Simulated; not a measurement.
# Ca2Mn2Bi4, r2SCAN +U: a self-consistent calculation at fixed positions

Program: an electronic-structure code (development build), plane waves with its own PAW datasets. The cell is strained, with displaced atoms. It was generated, and needn't be a real material.

## Input

Lengths are in Å, energies in eV and positions fractional. Keys for the starting density, mixing and convergence are left out.

```yaml
crystal:
  lattice:
    - [4.472721, -0.01434, -0.049763]
    - [-0.01434, 4.529235, 0.118943]
    - [-0.122528, 0.292865, 11.328503]
  atoms:
    - { symbol: Ca, position: [0.121055, 0.481835, 0.723983] }
    - { symbol: Ca, position: [0.498859, 0.011804, 0.280426] }
    - { symbol: Mn, position: [0.960966, 0.04432, 0.009142] }
    - { symbol: Mn, position: [0.509301, 0.517573, 0.973425] }
    - { symbol: Bi, position: [0.015933, 0.954596, 0.507923] }
    - { symbol: Bi, position: [0.526006, 0.430626, 0.506578] }
    - { symbol: Bi, position: [0.044331, 0.513739, 0.169267] }
    - { symbol: Bi, position: [0.502947, 0.052243, 0.816558] }
kpoints:
  mp_grid: { grid: [4, 4, 2], shift: [0.0, 0.0, 0.0] }
magnetization:
  spin_polarized: false
scf:
  occupations: { method: fermi_dirac }
  lower_state_search: "off"
hamiltonian:
  pseudopotentials: { kind: paw }
  xc: r2scan
  hubbard:
    projectors: all-electron-ortho-atomic
    sites: [{ species: Mn, l: d, u_eff: 1.57 }]
basis:
  ecutwfc: 500
```

## Result

- Free energy: -61089.5664 eV per cell, -7636.1958 eV per atom (its zero depends on the PAW datasets)
- Energy extrapolated to zero smearing: -61089.4767 eV per cell
- Valence electrons: 110
- k-points at the start of the run: 20
- Spin: not polarised

Electrons near each atom are the smooth valence density's integral over a sphere (radii in Å: Ca 1.40, Mn 1.40, Bi 1.40). The spheres may overlap, only waves up to 11 Å⁻¹ are summed, and the values aren't ionic charges.

| Atom | Electrons |
|---|---|
| Ca 1 | 8.50 |
| Ca 2 | 8.35 |
| Mn 3 | 13.94 |
| Mn 4 | 13.96 |
| Bi 5 | 12.91 |
| Bi 6 | 12.92 |
| Bi 7 | 12.91 |
| Bi 8 | 12.98 |

Eigenvalues of the Hubbard occupation matrices (for one spin):

- Mn 3 3d: 0.09 0.15 0.85 0.90 0.90
- Mn 4 3d: 0.11 0.15 0.84 0.90 0.92

Long-wave Fourier components of the smooth valence density, as its integral over the cell times exp(-iG·r), in electrons:

| h k l | d, Å | Re | Im |
|---|---|---|---|
| 0 0 1 | 11.315 | 9.79 | 3.50 |
| 0 0 2 | 5.657 | 20.4 | -0.30 |
| 0 1 0 | 4.525 | -0.39 | -7.64 |
| 1 0 0 | 4.472 | -2.66 | -3.47 |
| 0 1 1 | 4.279 | 1.78 | 0.81 |
| 1 0 -1 | 4.190 | -1.22 | 11.9 |
| 1 0 1 | 4.128 | 2.92 | -6.74 |
| 0 1 -1 | 4.128 | -5.79 | -3.22 |
| 0 0 3 | 3.772 | -9.94 | 3.35 |
| 0 1 2 | 3.627 | 1.87 | 13.4 |
| 1 0 -2 | 3.546 | 6.92 | 33.1 |
| 1 0 2 | 3.472 | -0.22 | -13.8 |
| 0 1 -2 | 3.447 | -2.20 | -13.7 |
| 1 -1 0 | 3.189 | 9.13 | 1.01 |

This state isn't known to be the ground state.
